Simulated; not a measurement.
# Re3Ga3Ti3, a composed functional: a self-consistent calculation at fixed positions

Program: an electronic-structure code (development build), plane waves with its own PAW datasets. The cell is a known structure type with other elements put in, at an estimated volume. It was generated, and needn't be a real material.

## Input

Lengths are in Å, energies in eV and positions fractional. Keys for the starting density, mixing and convergence are left out.

```yaml
crystal:
  lattice:
    - [7.133377, 0.0, 0.0]
    - [-3.566688, 6.177687, 0.0]
    - [0.0, 0.0, 3.266278]
  atoms:
    - { symbol: Re, position: [0.0, 0.0, 0.0] }
    - { symbol: Re, position: [0.3333, 0.6667, 0.5] }
    - { symbol: Re, position: [0.6667, 0.3333, 0.5] }
    - { symbol: Ga, position: [0.2816, 0.0, 0.5] }
    - { symbol: Ga, position: [0.7184, 0.7184, 0.5] }
    - { symbol: Ga, position: [0.0, 0.2816, 0.5] }
    - { symbol: Ti, position: [0.6152, 0.0, 0.0] }
    - { symbol: Ti, position: [0.3848, 0.3848, 0.0] }
    - { symbol: Ti, position: [0.0, 0.6152, 0.0] }
kpoints:
  mp_grid: { grid: [3, 3, 6], shift: [0.0, 0.0, 0.0] }
magnetization:
  spin_polarized: false
scf:
  occupations: { method: fermi_dirac }
  lower_state_search: "off"
hamiltonian:
  pseudopotentials: { kind: paw }
  xc: { exchange: { rpbe: 0.81, pbe: 0.19 }, correlation: lda }
basis:
  ecutwfc: 420
```

## Result

- Free energy: -51941.8932 eV per cell, -5771.3215 eV per atom (its zero depends on the PAW datasets)
- Energy extrapolated to zero smearing: -51941.7431 eV per cell
- Valence electrons: 120
- k-points at the start of the run: 16
- Spin: not polarised

Electrons near each atom are the smooth valence density's integral over a sphere (radii in Å: Re 1.40, Ga 1.40, Ti 1.40). The spheres may overlap, only waves up to 11 Å⁻¹ are summed, and the values aren't ionic charges.

| Atom | Electrons |
|---|---|
| Re 1 | 13.96 |
| Re 2 | 13.85 |
| Re 3 | 13.85 |
| Ga 4 | 12.44 |
| Ga 5 | 12.44 |
| Ga 6 | 12.44 |
| Ti 7 | 10.98 |
| Ti 8 | 10.98 |
| Ti 9 | 10.98 |

Long-wave Fourier components of the smooth valence density, as its integral over the cell times exp(-iG·r), in electrons:

| h k l | d, Å | Re | Im |
|---|---|---|---|
| 0 1 0 | 6.178 | 1.89 | 0.00 |
| 1 0 0 | 6.178 | 1.89 | 0.00 |
| 1 -1 0 | 6.178 | 1.88 | 0.00 |
| 1 1 0 | 3.567 | 4.89 | -4.12 |
| 1 -2 0 | 3.567 | 4.89 | -4.12 |
| 2 -1 0 | 3.567 | 4.89 | 4.12 |
| 0 0 1 | 3.266 | -14.3 | 0.00 |
| 0 2 0 | 3.089 | 1.51 | 0.00 |
| 2 0 0 | 3.089 | 1.51 | 0.00 |
| 2 -2 0 | 3.089 | 1.53 | 0.00 |
| 0 1 1 | 2.888 | 7.04 | 0.00 |
| 0 1 -1 | 2.888 | 7.04 | 0.00 |
| 1 0 1 | 2.888 | 7.04 | 0.00 |
| 1 0 -1 | 2.888 | 7.04 | 0.00 |

This state isn't known to be the ground state.
